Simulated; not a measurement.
# ClPt3, revPBE: a self-consistent calculation at fixed positions

Program: an electronic-structure code (development build), plane waves with its own PAW datasets. The cell is a slab in vacuum. It was generated, and needn't be a real material.

## Input

Lengths are in Å, energies in eV and positions fractional. Keys for the starting density, mixing and convergence are left out.

```yaml
crystal:
  lattice:
    - [4.003502, 0.0, 0.0]
    - [-0.038962, -4.152092, 0.0]
    - [0.0, 0.0, 19.01705058]
  atoms:
    - { symbol: Cl, position: [0.044799, 0.00782, 0.5518292] }
    - { symbol: Pt, position: [0.99154, 0.511213, 0.44696731] }
    - { symbol: Pt, position: [0.502248, 0.528549, 0.55303269] }
    - { symbol: Pt, position: [0.499406, 0.999385, 0.45306982] }
kpoints:
  mp_grid: { grid: [5, 4, 1], shift: [0.0, 0.5, 0.0] }
magnetization:
  spin_polarized: false
scf:
  occupations: { method: fermi_dirac, width: 0.1075 }
  lower_state_search: "off"
hamiltonian:
  pseudopotentials: { kind: paw }
  xc: revpbe
efield:
  axis: 3
  dipole_correction: true
  amplitude: -0.201
basis:
  ecutwfc: 420
```

## Result

- Free energy: -38676.0477 eV per cell, -9669.0119 eV per atom (its zero depends on the PAW datasets)
- Energy extrapolated to zero smearing: -38675.9134 eV per cell
- Valence electrons: 61
- k-points at the start of the run: 10
- Spin: not polarised

Electrons near each atom are the smooth valence density's integral over a sphere (radii in Å: Cl 1.28, Pt 1.40). The spheres may overlap, only waves up to 11 Å⁻¹ are summed, and the values aren't ionic charges.

| Atom | Electrons |
|---|---|
| Cl 1 | 6.13 |
| Pt 2 | 16.67 |
| Pt 3 | 16.68 |
| Pt 4 | 16.70 |

Long-wave Fourier components of the smooth valence density, as its integral over the cell times exp(-iG·r), in electrons:

| h k l | d, Å | Re | Im |
|---|---|---|---|
| 0 0 1 | 19.017 | -57.0 | -2.95 |
| 0 0 2 | 9.508 | 46.1 | 5.52 |
| 0 0 3 | 6.339 | -30.6 | -7.37 |
| 0 0 4 | 4.754 | 13.8 | 8.35 |
| 0 1 0 | 4.152 | -8.55 | 3.22 |
| 0 1 1 | 4.056 | 7.47 | -5.33 |
| 0 1 -1 | 4.056 | 8.23 | -0.69 |
| 1 0 0 | 4.003 | -8.83 | -0.43 |
| 1 0 1 | 3.917 | 9.00 | -2.96 |
| 1 0 -1 | 3.917 | 7.86 | 3.74 |
| 0 1 2 | 3.805 | -5.22 | 6.77 |
| 0 1 -2 | 3.805 | -6.61 | -1.94 |
| 0 0 5 | 3.803 | 1.36 | -8.43 |
| 1 0 2 | 3.690 | -8.29 | 5.76 |

This state isn't known to be the ground state.
